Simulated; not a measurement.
# Nb2Br8, PBE with spin-orbit coupling: a self-consistent calculation at fixed positions

Program: an electronic-structure code (development build), plane waves with its own PAW datasets. The cell is strained, with displaced atoms. It was generated, and needn't be a real material.

## Input

Lengths are in Å, energies in eV and positions fractional. Keys for the starting density, mixing and convergence are left out.

```yaml
crystal:
  lattice:
    - [0.16946, 7.090218, 0.016277]
    - [4.164261, -3.437173, 4.703079]
    - [4.572986, 3.640368, -4.585848]
  atoms:
    - { symbol: Nb, position: [0.22493, 0.978634, 0.008423] }
    - { symbol: Nb, position: [0.793518, 0.024994, 0.014134] }
    - { symbol: Br, position: [0.223309, 0.260569, 0.872205] }
    - { symbol: Br, position: [0.757567, 0.739818, 0.205299] }
    - { symbol: Br, position: [0.297593, 0.740946, 0.723583] }
    - { symbol: Br, position: [0.273391, 0.27548, 0.309589] }
    - { symbol: Br, position: [0.717671, 0.263137, 0.324651] }
    - { symbol: Br, position: [0.737426, 0.682564, 0.700383] }
    - { symbol: Br, position: [0.694175, 0.20576, 0.823059] }
    - { symbol: Br, position: [0.332215, 0.769234, 0.168892] }
kpoints:
  mp_grid: { grid: [3, 3, 3], shift: [0.5, 0.5, 0.5] }
magnetization:
  noncollinear: true
  spin_orbit: true
scf:
  occupations: { method: gaussian, width: 0.0183 }
hamiltonian:
  pseudopotentials: { kind: paw_fr }
  xc: pbe
basis:
  ecutwfc: 420
```

## Result

- Free energy: -31382.3740 eV per cell, -3138.2374 eV per atom (its zero depends on the PAW datasets)
- Energy extrapolated to zero smearing: -31382.3740 eV per cell
- Valence electrons: 82
- k-points at the start of the run: 14
- Spin: spinor wavefunctions, with every site's spin moment under 0.01 μB

Electrons near each atom are the smooth valence density's integral over a sphere (radii in Å: Nb 1.40, Br 1.40). The spheres may overlap, only waves up to 11 Å⁻¹ are summed, and the values aren't ionic charges.

| Atom | Electrons |
|---|---|
| Nb 1 | 11.30 |
| Nb 2 | 11.17 |
| Br 3 | 6.20 |
| Br 4 | 6.07 |
| Br 5 | 6.16 |
| Br 6 | 6.06 |
| Br 7 | 6.08 |
| Br 8 | 6.02 |
| Br 9 | 6.10 |
| Br 10 | 6.11 |

Long-wave Fourier components of the smooth valence density, as its integral over the cell times exp(-iG·r), in electrons:

| h k l | d, Å | Re | Im |
|---|---|---|---|
| 0 0 1 | 6.407 | 25.1 | -2.17 |
| 0 1 0 | 6.328 | 18.9 | -0.42 |
| 1 0 0 | 5.647 | -2.80 | 0.41 |
| 1 0 1 | 5.633 | 4.27 | -3.29 |
| 1 -1 1 | 5.627 | 1.05 | -0.15 |
| 1 -1 0 | 5.378 | 2.00 | 0.77 |
| 0 1 -1 | 4.654 | 21.8 | 1.56 |
| 0 1 1 | 4.365 | 18.0 | -1.79 |
| 1 -1 2 | 3.597 | 3.21 | 0.08 |
| 1 1 0 | 3.579 | 4.53 | -2.04 |
| 2 -1 1 | 3.542 | -14.2 | 3.41 |
| 1 0 -1 | 3.537 | 2.91 | -2.85 |
| 1 0 2 | 3.527 | 8.36 | -2.70 |
| 1 1 1 | 3.505 | 5.58 | 0.21 |

This state isn't known to be the ground state.
